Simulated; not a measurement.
# SmBi, HSE06: a self-consistent calculation at fixed positions

Program: an electronic-structure code (development build), plane waves with its own PAW datasets. The cell matches entry 9008715 of the Crystallography Open Database, at 0.985 times its volume per atom.

## Input

Lengths are in Å, energies in eV and positions fractional. Keys for the starting density, mixing and convergence are left out.

```yaml
crystal:
  lattice:
    - [0.0, 3.164688, 3.164688]
    - [3.164688, 0.0, 3.164688]
    - [3.164688, 3.164688, 0.0]
  atoms:
    - { symbol: Sm, position: [0.0, 0.0, 0.0], spin: 5.0 }
    - { symbol: Bi, position: [0.5, 0.5, 0.5] }
kpoints:
  mp_grid: { grid: [5, 5, 5], shift: [0, 0, 0] }
magnetization:
  spin_polarized: true
scf:
  occupations: { method: cold, width: 0.0242 }
hamiltonian:
  pseudopotentials: { kind: paw }
  xc: hse06
basis:
  ecutwfc: 420
```

## Result

- Free energy: -20648.6158 eV per cell, -10324.3079 eV per atom (its zero depends on the PAW datasets)
- Energy extrapolated to zero smearing: -20648.6158 eV per cell
- Valence electrons: 31
- k-points at the start of the run: 10
- Spin: collinear
- Total spin moment of the cell: about 5.0 μB

Electrons near each atom are the smooth valence density's integral over a sphere (radii in Å: Sm 1.40, Bi 1.40). The spheres may overlap, only waves up to 11 Å⁻¹ are summed, and the values aren't ionic charges. The spin moments are the program's own, from other spheres that don't overlap.

| Atom | Electrons | Spin moment, μB |
|---|---|---|
| Sm 1 | 13.55 | 5.13 |
| Bi 2 | 13.12 | -0.09 |

Long-wave Fourier components of the smooth valence density, as its integral over the cell times exp(-iG·r), in electrons:

| h k l | d, Å | Re | Im |
|---|---|---|---|
| 0 0 1 | 3.654 | 0.49 | 0.00 |
| 0 1 0 | 3.654 | 0.49 | 0.00 |
| 1 0 0 | 3.654 | 0.49 | 0.00 |
| 1 1 1 | 3.654 | 0.49 | 0.00 |
| 0 1 1 | 3.165 | 17.4 | 0.00 |
| 1 0 1 | 3.165 | 17.4 | 0.00 |
| 1 1 0 | 3.165 | 17.4 | 0.00 |
| 1 2 1 | 2.238 | 11.3 | 0.00 |
| 2 1 1 | 2.238 | 11.3 | 0.00 |
| 0 1 -1 | 2.238 | 11.3 | 0.00 |
| 1 0 -1 | 2.238 | 11.3 | 0.00 |
| 1 1 2 | 2.238 | 11.3 | 0.00 |
| 1 -1 0 | 2.238 | 11.3 | 0.00 |
| 0 1 2 | 1.908 | 0.79 | 0.00 |

This state isn't known to be the ground state. A hybrid can settle in a wrong state on a partly filled d or f shell, so these values are doubtful.
